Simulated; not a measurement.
# Sr2Ge4Cd4, r2SCAN: a self-consistent calculation at fixed positions

Program: an electronic-structure code (development build), plane waves with its own PAW datasets. The cell is strained, with displaced atoms. It was generated, and needn't be a real material.

## Input

Lengths are in Å, energies in eV and positions fractional. Keys for the starting density, mixing and convergence are left out.

```yaml
crystal:
  lattice:
    - [-2.230922, 2.231557, 5.73795]
    - [4.553556, 0.041677, 0.019618]
    - [0.083354, 9.064341, -0.02147]
  atoms:
    - { symbol: Sr, position: [0.004706, 0.993906, 0.989005] }
    - { symbol: Sr, position: [0.990328, 0.004653, 0.501034] }
    - { symbol: Ge, position: [0.780502, 0.408275, 0.297814] }
    - { symbol: Ge, position: [0.76783, 0.399938, 0.814095] }
    - { symbol: Ge, position: [0.223985, 0.625026, 0.192276] }
    - { symbol: Ge, position: [0.224889, 0.620188, 0.686097] }
    - { symbol: Cd, position: [0.508096, 0.257125, 0.615547] }
    - { symbol: Cd, position: [0.505738, 0.250971, 0.123566] }
    - { symbol: Cd, position: [0.501233, 0.736671, 0.872687] }
    - { symbol: Cd, position: [0.486835, 0.752742, 0.381675] }
kpoints:
  mp_grid: { grid: [3, 4, 2], shift: [0.5, 0.0, 0.0] }
magnetization:
  spin_polarized: false
scf:
  occupations: { method: methfessel_paxton, width: 0.0328 }
  lower_state_search: "off"
hamiltonian:
  pseudopotentials: { kind: paw }
  xc: r2scan
basis:
  ecutwfc: 500
```

## Result

- Free energy: -57397.8333 eV per cell, -5739.7833 eV per atom (its zero depends on the PAW datasets)
- Energy extrapolated to zero smearing: -57397.8329 eV per cell
- Valence electrons: 156
- k-points at the start of the run: 14
- Spin: not polarised

Electrons near each atom are the smooth valence density's integral over a sphere (radii in Å: Sr 1.40, Ge 1.40, Cd 1.40). The spheres may overlap, only waves up to 11 Å⁻¹ are summed, and the values aren't ionic charges.

| Atom | Electrons |
|---|---|
| Sr 1 | 7.96 |
| Sr 2 | 7.95 |
| Ge 3 | 12.95 |
| Ge 4 | 12.99 |
| Ge 5 | 12.95 |
| Ge 6 | 12.96 |
| Cd 7 | 18.80 |
| Cd 8 | 18.84 |
| Cd 9 | 18.83 |
| Cd 10 | 18.83 |

Long-wave Fourier components of the smooth valence density, as its integral over the cell times exp(-iG·r), in electrons:

| h k l | d, Å | Re | Im |
|---|---|---|---|
| 0 0 1 | 8.447 | -0.62 | 0.08 |
| 1 0 1 | 5.841 | -0.05 | 1.34 |
| 1 0 0 | 5.753 | -47.6 | 0.47 |
| 0 1 0 | 4.246 | -24.4 | 2.99 |
| 0 0 2 | 4.223 | -18.1 | -0.25 |
| 1 -1 0 | 4.221 | -22.1 | -3.01 |
| 1 0 2 | 4.209 | -23.3 | -0.26 |
| 1 0 -1 | 4.112 | 1.93 | 2.42 |
| 0 1 1 | 4.039 | -1.72 | -1.22 |
| 1 -1 1 | 3.971 | -0.02 | 1.39 |
| 1 -1 -1 | 3.607 | 2.81 | -5.56 |
| 0 1 -1 | 3.588 | -0.41 | -0.13 |
| 0 1 2 | 3.242 | -6.34 | -2.86 |
| 1 -1 2 | 3.183 | -6.58 | 4.69 |

This state isn't known to be the ground state.
